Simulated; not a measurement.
# GdO2Zr, r2SCAN: a self-consistent calculation at fixed positions

Program: an electronic-structure code (development build), plane waves with its own PAW datasets. The cell is a known structure type with other elements put in, at an estimated volume. It was generated, and needn't be a real material.

## Input

Lengths are in Å, energies in eV and positions fractional. Keys for the starting density, mixing and convergence are left out.

```yaml
crystal:
  lattice:
    - [3.143897, 0.0, 0.0]
    - [-1.571949, 2.722697, 0.0]
    - [-1.571949, 0.907566, 5.783309]
  atoms:
    - { symbol: Gd, position: [0.5, 0.5, 0.5] }
    - { symbol: O, position: [0.22, 0.78, 0.66] }
    - { symbol: O, position: [0.78, 0.22, 0.34] }
    - { symbol: Zr, position: [0.0, 0.0, 0.0] }
kpoints:
  mp_grid: { grid: [7, 7, 3], shift: [0.0, 0.0, 0.5] }
magnetization:
  spin_polarized: false
scf:
  occupations: { method: fermi_dirac }
  lower_state_search: standard
hamiltonian:
  pseudopotentials: { kind: paw }
  xc: r2scan
basis:
  ecutwfc: 500
```

## Result

- Free energy: -14672.1354 eV per cell, -3668.0338 eV per atom (its zero depends on the PAW datasets)
- Energy extrapolated to zero smearing: -14672.0704 eV per cell
- Valence electrons: 42
- k-points at the start of the run: 44
- Spin: not polarised

Electrons near each atom are the smooth valence density's integral over a sphere (radii in Å: Gd 1.40, O 0.95, Zr 1.40). The spheres may overlap, only waves up to 11 Å⁻¹ are summed, and the values aren't ionic charges.

| Atom | Electrons |
|---|---|
| Gd 1 | 17.16 |
| O 2 | 5.91 |
| O 3 | 5.91 |
| Zr 4 | 10.04 |

Long-wave Fourier components of the smooth valence density, as its integral over the cell times exp(-iG·r), in electrons:

| h k l | d, Å | Re | Im |
|---|---|---|---|
| 0 0 1 | 5.783 | -11.5 | 0.00 |
| 0 0 2 | 2.892 | 12.5 | 0.00 |
| 0 1 0 | 2.690 | -3.04 | 0.00 |
| 1 0 0 | 2.690 | -3.04 | 0.00 |
| 1 -1 -1 | 2.690 | -3.02 | 0.00 |
| 1 0 -1 | 2.598 | 6.53 | 0.00 |
| 0 1 1 | 2.598 | 6.53 | 0.00 |
| 1 -1 0 | 2.598 | 6.53 | 0.00 |
| 0 1 -1 | 2.306 | 17.4 | 0.00 |
| 1 0 1 | 2.306 | 17.4 | 0.00 |
| 1 -1 -2 | 2.306 | 17.4 | 0.00 |
| 1 0 -2 | 2.142 | 1.88 | 0.00 |
| 0 1 2 | 2.142 | 1.88 | 0.00 |
| 1 -1 1 | 2.142 | 1.86 | 0.00 |

This state isn't known to be the ground state.
